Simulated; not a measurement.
# BeF6RhRb2, HSE06: a self-consistent calculation at fixed positions

Program: an electronic-structure code (development build), plane waves with its own PAW datasets. The cell is a known structure type with other elements put in, at an estimated volume. It was generated, and needn't be a real material.

## Input

Lengths are in Å, energies in eV and positions fractional. Keys for the starting density, mixing and convergence are left out.

```yaml
crystal:
  lattice:
    - [0.0, 4.183369, 4.183369]
    - [4.183369, 0.0, 4.183369]
    - [4.183369, 4.183369, 0.0]
  atoms:
    - { symbol: Be, position: [0.5, 0.5, 0.5] }
    - { symbol: F, position: [0.776, 0.224, 0.224] }
    - { symbol: F, position: [0.224, 0.776, 0.224] }
    - { symbol: F, position: [0.224, 0.776, 0.776] }
    - { symbol: F, position: [0.776, 0.224, 0.776] }
    - { symbol: F, position: [0.224, 0.224, 0.776] }
    - { symbol: F, position: [0.776, 0.776, 0.224] }
    - { symbol: Rh, position: [0.0, 0.0, 0.0] }
    - { symbol: Rb, position: [0.25, 0.25, 0.25] }
    - { symbol: Rb, position: [0.75, 0.75, 0.75] }
kpoints:
  mp_grid: { grid: [2, 2, 2], shift: [0, 0, 0] }
magnetization:
  spin_polarized: false
scf:
  occupations: { method: fermi_dirac, width: 0.0876 }
hamiltonian:
  pseudopotentials: { kind: paw }
  xc: hse06
basis:
  ecutwfc: 420
```

## Result

The hybrid ran on the mesh above. Its free energy and density were then corrected to a 4×4×4 mesh, by adding the change that a PBE run showed between the two meshes.

- Free energy: -17887.7290 eV per cell, -1788.7729 eV per atom (its zero depends on the PAW datasets)
- Valence electrons: 79
- k-points at the start of the run: 3
- Spin: not polarised

Electrons near each atom are the smooth valence density's integral over a sphere (radii in Å: Be 1.31, F 0.96, Rh 1.40, Rb 1.40). The spheres may overlap, only waves up to 11 Å⁻¹ are summed, and the values aren't ionic charges.

| Atom | Electrons |
|---|---|
| Be 1 | 0.97 |
| F 2 | 6.80 |
| F 3 | 6.80 |
| F 4 | 6.80 |
| F 5 | 6.80 |
| F 6 | 6.80 |
| F 7 | 6.80 |
| Rh 8 | 17.71 |
| Rb 9 | 7.48 |
| Rb 10 | 7.48 |

Long-wave Fourier components of the smooth valence density, as its integral over the cell times exp(-iG·r), in electrons:

| h k l | d, Å | Re | Im |
|---|---|---|---|
| 0 1 0 | 4.830 | 19.1 | 0.00 |
| 1 0 0 | 4.830 | 19.1 | 0.00 |
| 1 1 1 | 4.830 | 19.1 | 0.00 |
| 0 0 1 | 4.830 | 19.1 | 0.00 |
| 0 1 1 | 4.183 | 15.3 | 0.00 |
| 1 0 1 | 4.183 | 15.3 | 0.00 |
| 1 1 0 | 4.183 | 15.3 | 0.00 |
| 1 -1 0 | 2.958 | 9.12 | 0.00 |
| 0 1 -1 | 2.958 | 9.12 | 0.00 |
| 1 0 -1 | 2.958 | 9.12 | 0.00 |
| 1 1 2 | 2.958 | 9.12 | 0.00 |
| 1 2 1 | 2.958 | 9.12 | 0.00 |
| 2 1 1 | 2.958 | 9.12 | 0.00 |
| 0 2 1 | 2.523 | 7.46 | 0.00 |

This state isn't known to be the ground state.
